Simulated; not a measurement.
# ZnPtC6N6, r2SCAN: a self-consistent calculation at fixed positions

Program: an electronic-structure code (development build), plane waves with its own PAW datasets. The cell is strained, with displaced atoms. It was generated, and needn't be a real material.

## Input

Lengths are in Å, energies in eV and positions fractional. Keys for the starting density, mixing and convergence are left out.

```yaml
crystal:
  lattice:
    - [0.03591038, 5.37857536, 5.15575787]
    - [5.23474015, 0.03275394, 5.15891431]
    - [5.26991667, 5.41690832, -0.00242258]
  atoms:
    - { symbol: Zn, position: [0.49483505, 0.49725683, 0.51700732] }
    - { symbol: Pt, position: [0.99427077, 0.99375096, 0.99537376] }
    - { symbol: C, position: [0.18850403, 0.20380052, 0.80983965] }
    - { symbol: C, position: [0.807443, 0.80011413, 0.20753481] }
    - { symbol: C, position: [0.83205847, 0.19785255, 0.16197502] }
    - { symbol: C, position: [0.20080325, 0.79462222, 0.80813879] }
    - { symbol: C, position: [0.17829065, 0.81041649, 0.21420128] }
    - { symbol: C, position: [0.81665347, 0.20507344, 0.79974734] }
    - { symbol: "N", position: [0.29495496, 0.29478863, 0.71002453] }
    - { symbol: "N", position: [0.69158817, 0.72276795, 0.29089415] }
    - { symbol: "N", position: [0.69673949, 0.3010776, 0.29682028] }
    - { symbol: "N", position: [0.30513317, 0.69922857, 0.71695312] }
    - { symbol: "N", position: [0.29842838, 0.70568144, 0.30755225] }
    - { symbol: "N", position: [0.71955329, 0.2859314, 0.70513927] }
kpoints:
  mp_grid: { grid: [3, 3, 3], shift: [0.0, 0.0, 0.0] }
magnetization:
  spin_polarized: false
scf:
  occupations: { method: fermi_dirac }
  lower_state_search: "off"
hamiltonian:
  pseudopotentials: { kind: paw }
  xc: r2scan
basis:
  ecutwfc: 500
```

## Result

- Free energy: -19669.2888 eV per cell, -1404.9492 eV per atom (its zero depends on the PAW datasets)
- Energy extrapolated to zero smearing: -19669.2888 eV per cell
- Valence electrons: 84
- k-points at the start of the run: 14
- Spin: not polarised

Electrons near each atom are the smooth valence density's integral over a sphere (radii in Å: Zn 1.40, Pt 1.40, C 1.06, N 1.02). The spheres may overlap, only waves up to 11 Å⁻¹ are summed, and the values aren't ionic charges.

| Atom | Electrons |
|---|---|
| Zn 1 | 11.32 |
| Pt 2 | 17.72 |
| C 3 | 5.23 |
| C 4 | 5.36 |
| C 5 | 4.36 |
| C 6 | 5.47 |
| C 7 | 4.59 |
| C 8 | 5.18 |
| N 9 | 5.73 |
| N 10 | 5.74 |
| N 11 | 5.08 |
| N 12 | 5.85 |
| N 13 | 5.34 |
| N 14 | 5.66 |

Long-wave Fourier components of the smooth valence density, as its integral over the cell times exp(-iG·r), in electrons:

| h k l | d, Å | Re | Im |
|---|---|---|---|
| 0 0 1 | 6.097 | 4.45 | 1.89 |
| 1 1 1 | 6.093 | 4.38 | 2.36 |
| 0 1 0 | 6.045 | 3.95 | 0.45 |
| 1 0 0 | 6.040 | 4.69 | 0.04 |
| 1 0 1 | 5.381 | 43.7 | 0.66 |
| 0 1 1 | 5.234 | 43.6 | -1.75 |
| 1 1 0 | 5.159 | 42.9 | 0.68 |
| 1 1 2 | 3.777 | 13.9 | 0.92 |
| 1 -1 0 | 3.727 | 14.2 | 1.88 |
| 0 1 -1 | 3.726 | 12.6 | 1.02 |
| 2 1 1 | 3.722 | 14.2 | 1.68 |
| 1 2 1 | 3.674 | 12.8 | 1.36 |
| 1 0 -1 | 3.674 | 14.2 | 1.40 |
| 1 0 2 | 3.237 | 5.60 | 2.44 |

This state isn't known to be the ground state.
